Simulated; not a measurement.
# Ag2Ga2Se4C2Cs2Pt, a composed functional: a self-consistent calculation at fixed positions

Program: an electronic-structure code (development build), plane waves with its own PAW datasets. The cell is a stack of two films. It was generated, and needn't be a real material.

## Input

Lengths are in Å, energies in eV and positions fractional. Keys for the starting density, mixing and convergence are left out.

```yaml
crystal:
  lattice:
    - [5.692103, -0.024651, -0.042949]
    - [0.025531, -5.880273, 0.022299]
    - [-0.084277, -0.042248, 11.053699]
  atoms:
    - { symbol: Ag, position: [0.163536, 0.424465, 0.205447] }
    - { symbol: Ag, position: [0.662306, 0.424838, 0.477394] }
    - { symbol: Ga, position: [0.670151, 0.938125, 0.204105] }
    - { symbol: Ga, position: [0.149351, 0.922777, 0.478854] }
    - { symbol: Se, position: [0.451252, 0.696501, 0.071963] }
    - { symbol: Se, position: [0.42686, 0.143311, 0.350985] }
    - { symbol: Se, position: [0.879232, 0.163944, 0.062244] }
    - { symbol: Se, position: [0.927943, 0.706202, 0.333007] }
    - { symbol: C, position: [0.282765, 0.296435, 0.61792] }
    - { symbol: C, position: [0.542301, 0.307241, 0.618867] }
    - { symbol: Cs, position: [0.180416, 0.297768, 0.87908] }
    - { symbol: Cs, position: [0.663772, 0.794885, 0.744285] }
    - { symbol: Pt, position: [0.888494, 0.272647, 0.614339] }
kpoints:
  mp_grid: { grid: [3, 3, 2], shift: [0.5, 0.0, 0.5] }
magnetization:
  spin_polarized: false
scf:
  occupations: { method: cold, width: 0.0724 }
  lower_state_search: "off"
hamiltonian:
  pseudopotentials: { kind: paw }
  xc: { exchange: { rpbe: 0.36, b88: 0.64 }, correlation: pbe }
basis:
  ecutwfc: 420
```

## Result

- Free energy: -69138.1470 eV per cell, -5318.3190 eV per atom (its zero depends on the PAW datasets)
- Energy extrapolated to zero smearing: -69138.1441 eV per cell
- Valence electrons: 172
- k-points at the start of the run: 9
- Spin: not polarised

Electrons near each atom are the smooth valence density's integral over a sphere (radii in Å: Ag 1.40, Ga 1.40, Se 1.40, C 1.06, Cs 1.40, Pt 1.40). The spheres may overlap, only waves up to 11 Å⁻¹ are summed, and the values aren't ionic charges.

| Atom | Electrons |
|---|---|
| Ag 1 | 18.00 |
| Ag 2 | 18.84 |
| Ga 3 | 12.16 |
| Ga 4 | 11.82 |
| Se 5 | 14.95 |
| Se 6 | 15.09 |
| Se 7 | 15.03 |
| Se 8 | 15.10 |
| C 9 | 3.69 |
| C 10 | 4.17 |
| Cs 11 | 6.77 |
| Cs 12 | 6.71 |
| Pt 13 | 17.39 |

Long-wave Fourier components of the smooth valence density, as its integral over the cell times exp(-iG·r), in electrons:

| h k l | d, Å | Re | Im |
|---|---|---|---|
| 0 0 1 | 11.053 | -23.6 | -42.3 |
| 0 1 0 | 5.880 | -6.10 | -24.0 |
| 1 0 0 | 5.691 | 5.21 | 13.4 |
| 0 0 2 | 5.526 | 7.68 | -19.4 |
| 0 1 1 | 5.208 | 17.6 | 11.4 |
| 0 1 -1 | 5.175 | -8.34 | 15.5 |
| 1 0 -1 | 5.092 | 4.70 | -11.8 |
| 1 0 1 | 5.029 | -9.94 | -7.59 |
| 1 1 0 | 4.107 | -1.81 | -6.25 |
| 1 -1 0 | 4.072 | -2.38 | 13.4 |
| 0 1 2 | 4.043 | -15.0 | -3.62 |
| 0 1 -2 | 4.011 | 13.2 | -15.7 |
| 1 0 -2 | 3.995 | -15.1 | 11.6 |
| 1 0 2 | 3.935 | 7.69 | 2.34 |

This state isn't known to be the ground state.
